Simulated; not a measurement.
# Se2Cl8Pr4, PBE: a self-consistent calculation at fixed positions

Program: an electronic-structure code (development build), plane waves with its own PAW datasets. The cell is a known structure type with other elements put in, then strained and with its atoms displaced. It was generated, and needn't be a real material.

## Input

Lengths are in Å, energies in eV and positions fractional. Keys for the starting density, mixing and convergence are left out.

```yaml
crystal:
  lattice:
    - [0.071923, 6.286307, -0.033367]
    - [7.458055, -3.05768, -0.086312]
    - [1.064796, 0.047349, -7.041667]
  atoms:
    - { symbol: Se, position: [0.939732, 0.012476, 0.743384] }
    - { symbol: Se, position: [0.077008, 0.013376, 0.251537] }
    - { symbol: Cl, position: [0.300662, 0.818152, 0.91728] }
    - { symbol: Cl, position: [0.467881, 0.191124, 0.563839] }
    - { symbol: Cl, position: [0.697493, 0.188478, 0.077617] }
    - { symbol: Cl, position: [0.525946, 0.838948, 0.426737] }
    - { symbol: Cl, position: [0.133121, 0.445523, 0.667738] }
    - { symbol: Cl, position: [0.702012, 0.57426, 0.810748] }
    - { symbol: Cl, position: [0.864348, 0.560362, 0.322792] }
    - { symbol: Cl, position: [0.308509, 0.440952, 0.172599] }
    - { symbol: Pr, position: [0.311246, 0.210038, 0.910725] }
    - { symbol: Pr, position: [0.0963, 0.783355, 0.556452] }
    - { symbol: Pr, position: [0.703764, 0.788238, 0.083071] }
    - { symbol: Pr, position: [0.868556, 0.208919, 0.414446] }
kpoints:
  mp_grid: { grid: [3, 3, 3], shift: [0.0, 0.0, 0.0] }
magnetization:
  spin_polarized: false
scf:
  occupations: { method: fermi_dirac }
  lower_state_search: "off"
hamiltonian:
  pseudopotentials: { kind: paw }
  xc: pbe
basis:
  ecutwfc: 420
```

## Result

- Free energy: -47338.6815 eV per cell, -3381.3344 eV per atom (its zero depends on the PAW datasets)
- Energy extrapolated to zero smearing: -47337.6751 eV per cell
- Valence electrons: 140
- k-points at the start of the run: 14
- Spin: not polarised

Electrons near each atom are the smooth valence density's integral over a sphere (radii in Å: Se 1.40, Cl 1.28, Pr 1.40). The spheres may overlap, only waves up to 11 Å⁻¹ are summed, and the values aren't ionic charges.

| Atom | Electrons |
|---|---|
| Se 1 | 15.31 |
| Se 2 | 15.35 |
| Cl 3 | 6.24 |
| Cl 4 | 6.30 |
| Cl 5 | 6.29 |
| Cl 6 | 6.29 |
| Cl 7 | 6.27 |
| Cl 8 | 6.26 |
| Cl 9 | 6.31 |
| Cl 10 | 6.25 |
| Pr 11 | 10.45 |
| Pr 12 | 10.47 |
| Pr 13 | 10.41 |
| Pr 14 | 10.48 |

Long-wave Fourier components of the smooth valence density, as its integral over the cell times exp(-iG·r), in electrons:

| h k l | d, Å | Re | Im |
|---|---|---|---|
| 0 1 0 | 7.393 | 27.5 | -2.14 |
| 0 0 1 | 7.026 | -2.63 | -1.43 |
| 1 0 0 | 5.828 | 23.1 | 0.48 |
| 1 -1 0 | 5.741 | 22.3 | -1.55 |
| 0 1 1 | 5.566 | -0.78 | -0.91 |
| 0 1 -1 | 4.723 | -0.67 | 0.60 |
| 1 0 1 | 4.657 | -9.85 | -0.59 |
| 1 -1 -1 | 4.568 | 13.8 | -0.50 |
| 1 -1 1 | 4.332 | 18.9 | 2.09 |
| 1 0 -1 | 4.332 | -19.8 | -0.62 |
| 1 1 0 | 3.918 | 12.3 | -0.25 |
| 1 -2 0 | 3.840 | 13.2 | 1.61 |
| 0 2 0 | 3.697 | 0.41 | -4.30 |
| 1 1 1 | 3.639 | -18.7 | -1.95 |

This state isn't known to be the ground state.
